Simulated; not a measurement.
# Pd2Cu2Se10Rb2, a composed functional: a self-consistent calculation at fixed positions

Program: an electronic-structure code (development build), plane waves with its own PAW datasets. The cell is disordered. It was generated, and needn't be a real material.

## Input

Lengths are in Å, energies in eV and positions fractional. Keys for the starting density, mixing and convergence are left out.

```yaml
crystal:
  lattice:
    - [8.020933, -1.286233, 0.046144]
    - [0.313671, 6.571409, -0.980374]
    - [0.474817, -0.041689, 7.63511]
  atoms:
    - { symbol: Pd, position: [0.515507, 0.908049, 0.813473] }
    - { symbol: Pd, position: [0.851233, 0.934812, 0.290453] }
    - { symbol: Cu, position: [0.020271, 0.304314, 0.572332] }
    - { symbol: Cu, position: [0.577716, 0.333064, 0.570044] }
    - { symbol: Se, position: [0.285937, 0.081946, 0.59082] }
    - { symbol: Se, position: [0.19262, 0.687781, 0.615012] }
    - { symbol: Se, position: [0.932112, 0.910461, 0.635511] }
    - { symbol: Se, position: [0.306829, 0.420154, 0.34653] }
    - { symbol: Se, position: [0.511768, 0.257298, 0.074858] }
    - { symbol: Se, position: [0.188773, 0.868528, 0.28044] }
    - { symbol: Se, position: [0.512454, 0.978665, 0.330671] }
    - { symbol: Se, position: [0.246763, 0.662774, 0.954444] }
    - { symbol: Se, position: [0.95807, 0.556213, 0.333095] }
    - { symbol: Se, position: [0.622543, 0.588029, 0.313696] }
    - { symbol: Rb, position: [0.806226, 0.580242, 0.910862] }
    - { symbol: Rb, position: [0.108779, 0.176765, 0.994266] }
kpoints:
  mp_grid: { grid: [3, 3, 3], shift: [0.5, 0.0, 0.5] }
magnetization:
  spin_polarized: false
scf:
  occupations: { method: methfessel_paxton, width: 0.1862 }
  lower_state_search: "off"
hamiltonian:
  pseudopotentials: { kind: paw }
  xc: { exchange: rpbe, correlation: pbe }
basis:
  ecutwfc: 420
```

## Result

- Free energy: -88516.3367 eV per cell, -5532.2710 eV per atom (its zero depends on the PAW datasets)
- Energy extrapolated to zero smearing: -88516.3369 eV per cell
- Valence electrons: 252
- k-points at the start of the run: 14
- Spin: not polarised

Electrons near each atom are the smooth valence density's integral over a sphere (radii in Å: Pd 1.40, Cu 1.40, Se 1.40, Rb 1.40). The spheres may overlap, only waves up to 11 Å⁻¹ are summed, and the values aren't ionic charges.

| Atom | Electrons |
|---|---|
| Pd 1 | 16.93 |
| Pd 2 | 17.06 |
| Cu 3 | 18.11 |
| Cu 4 | 18.01 |
| Se 5 | 14.87 |
| Se 6 | 14.84 |
| Se 7 | 14.86 |
| Se 8 | 14.85 |
| Se 9 | 14.80 |
| Se 10 | 14.86 |
| Se 11 | 14.80 |
| Se 12 | 14.85 |
| Se 13 | 14.85 |
| Se 14 | 14.81 |
| Rb 15 | 7.48 |
| Rb 16 | 7.52 |

Long-wave Fourier components of the smooth valence density, as its integral over the cell times exp(-iG·r), in electrons:

| h k l | d, Å | Re | Im |
|---|---|---|---|
| 1 0 0 | 8.063 | -5.94 | -25.0 |
| 0 0 1 | 7.554 | -53.7 | -20.7 |
| 0 1 0 | 6.543 | 7.31 | 10.4 |
| 1 0 1 | 5.662 | -8.04 | 7.09 |
| 1 0 -1 | 5.374 | -29.3 | -3.53 |
| 1 -1 0 | 5.354 | -9.90 | -19.9 |
| 0 1 -1 | 5.338 | -6.63 | 2.41 |
| 1 1 0 | 4.844 | -1.28 | 18.7 |
| 1 -1 1 | 4.720 | -19.9 | -10.9 |
| 0 1 1 | 4.628 | 7.77 | 22.4 |
| 1 1 -1 | 4.224 | -13.4 | -2.97 |
| 1 -1 -1 | 4.085 | -0.33 | 23.0 |
| 2 0 0 | 4.031 | 23.8 | -13.0 |
| 1 1 1 | 3.946 | 14.9 | 5.12 |

This state isn't known to be the ground state.
